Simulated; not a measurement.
# Rh2Nb, PBE: a self-consistent calculation at fixed positions

Program: an electronic-structure code (development build), plane waves with its own PAW datasets. The cell is a known structure type with other elements put in, then strained and with its atoms displaced. It was generated, and needn't be a real material.

## Input

Lengths are in Å, energies in eV and positions fractional. Keys for the starting density, mixing and convergence are left out.

```yaml
crystal:
  lattice:
    - [-0.070441, 0.037693, 3.815056]
    - [2.681458, 0.03363, -0.049938]
    - [1.42673, 4.070125, -1.892146]
  atoms:
    - { symbol: Rh, position: [0.349989, 0.639944, 0.684984] }
    - { symbol: Rh, position: [0.68754, 0.309363, 0.344367] }
    - { symbol: Nb, position: [0.998514, 0.021943, 0.976666] }
kpoints:
  mp_grid: { grid: [5, 7, 5], shift: [0.0, 0.5, 0.0] }
magnetization:
  spin_polarized: false
scf:
  occupations: { method: fermi_dirac }
  lower_state_search: "off"
hamiltonian:
  pseudopotentials: { kind: paw }
  xc: pbe
basis:
  ecutwfc: 420
```

## Result

- Free energy: -17358.6173 eV per cell, -5786.2058 eV per atom (its zero depends on the PAW datasets)
- Energy extrapolated to zero smearing: -17358.5649 eV per cell
- Valence electrons: 47
- k-points at the start of the run: 88
- Spin: not polarised

Electrons near each atom are the smooth valence density's integral over a sphere (radii in Å: Rh 1.40, Nb 1.40). The spheres may overlap, only waves up to 11 Å⁻¹ are summed, and the values aren't ionic charges.

| Atom | Electrons |
|---|---|
| Rh 1 | 16.73 |
| Rh 2 | 16.63 |
| Nb 3 | 11.82 |

Long-wave Fourier components of the smooth valence density, as its integral over the cell times exp(-iG·r), in electrons:

| h k l | d, Å | Re | Im |
|---|---|---|---|
| 0 0 1 | 4.071 | -3.64 | 2.46 |
| 1 0 0 | 3.480 | -3.71 | 1.47 |
| 1 0 -1 | 3.426 | -4.87 | -0.76 |
| 0 1 1 | 2.565 | -3.87 | -0.58 |
| 0 1 0 | 2.526 | -3.72 | -2.22 |
| 1 0 1 | 2.233 | 19.7 | -2.55 |
| 1 -1 -1 | 2.232 | 19.8 | -2.87 |
| 1 0 -2 | 2.190 | 19.3 | -0.21 |
| 1 1 0 | 2.155 | 19.0 | 0.08 |
| 0 0 2 | 2.035 | -3.61 | 2.50 |
| 1 -1 -2 | 1.965 | -2.34 | 0.01 |
| 1 -1 0 | 1.949 | -2.72 | 2.29 |
| 0 1 2 | 1.931 | 15.9 | 0.20 |
| 1 1 1 | 1.930 | -2.85 | 0.38 |

This state isn't known to be the ground state.
